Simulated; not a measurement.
# Tl2O4Br2Tb2, a composed functional: a self-consistent calculation at fixed positions

Program: an electronic-structure code (development build), plane waves with its own PAW datasets. The cell is a known structure type with other elements put in, then strained and with its atoms displaced. It was generated, and needn't be a real material.

## Input

Lengths are in Å, energies in eV and positions fractional. Keys for the starting density, mixing and convergence are left out.

```yaml
crystal:
  lattice:
    - [5.70879, 0.010781, -0.075639]
    - [2.842408, -6.27145, -0.102159]
    - [0.074045, -0.056651, -5.527517]
  atoms:
    - { symbol: Tl, position: [0.089541, 0.811517, 0.76087] }
    - { symbol: Tl, position: [0.927522, 0.197243, 0.239697] }
    - { symbol: O, position: [0.298965, 0.967693, 0.996995] }
    - { symbol: O, position: [0.734839, 0.970524, 0.481957] }
    - { symbol: O, position: [0.776361, 0.978601, 0.970344] }
    - { symbol: O, position: [0.237726, 0.990115, 0.498813] }
    - { symbol: Br, position: [0.7326, 0.509546, 0.752013] }
    - { symbol: Br, position: [0.277889, 0.440818, 0.24742] }
    - { symbol: Tb, position: [0.420749, 0.230479, 0.783488] }
    - { symbol: Tb, position: [0.608987, 0.791353, 0.225576] }
kpoints:
  mp_grid: { grid: [4, 3, 3], shift: [0.0, 0.0, 0.0] }
magnetization:
  spin_polarized: false
scf:
  occupations: { method: fermi_dirac }
  lower_state_search: "off"
hamiltonian:
  pseudopotentials: { kind: paw }
  xc:
    exchange: { pbe: { weight: 1.0, kappa: 0.571, mu: 0.211 } }
    correlation: pbesol
basis:
  ecutwfc: 420
```

## Result

- Free energy: -50572.5088 eV per cell, -5057.2509 eV per atom (its zero depends on the PAW datasets)
- Energy extrapolated to zero smearing: -50571.6686 eV per cell
- Valence electrons: 102
- k-points at the start of the run: 19
- Spin: not polarised

Electrons near each atom are the smooth valence density's integral over a sphere (radii in Å: Tl 1.40, O 0.95, Br 1.40, Tb 1.40). The spheres may overlap, only waves up to 11 Å⁻¹ are summed, and the values aren't ionic charges.

| Atom | Electrons |
|---|---|
| Tl 1 | 11.35 |
| Tl 2 | 11.21 |
| O 3 | 5.61 |
| O 4 | 5.53 |
| O 5 | 5.65 |
| O 6 | 5.52 |
| Br 7 | 6.06 |
| Br 8 | 6.08 |
| Tb 9 | 16.73 |
| Tb 10 | 16.92 |

Long-wave Fourier components of the smooth valence density, as its integral over the cell times exp(-iG·r), in electrons:

| h k l | d, Å | Re | Im |
|---|---|---|---|
| 0 1 0 | 6.276 | 25.5 | 0.95 |
| 0 0 1 | 5.525 | 7.17 | 0.25 |
| 1 0 0 | 5.204 | -10.3 | 1.73 |
| 1 1 0 | 5.187 | -8.05 | 1.99 |
| 0 1 1 | 4.190 | 9.43 | -1.75 |
| 0 1 -1 | 4.105 | -7.31 | 0.89 |
| 1 1 1 | 3.845 | -24.0 | 6.31 |
| 1 0 1 | 3.818 | 10.9 | -1.38 |
| 1 0 -1 | 3.759 | -18.4 | 1.32 |
| 1 1 -1 | 3.721 | 19.5 | -3.94 |
| 1 -1 0 | 3.381 | 9.24 | -0.20 |
| 1 2 0 | 3.368 | 9.05 | -2.60 |
| 0 2 0 | 3.138 | -10.1 | 10.8 |
| 1 2 1 | 2.918 | -32.6 | 4.52 |

This state isn't known to be the ground state.
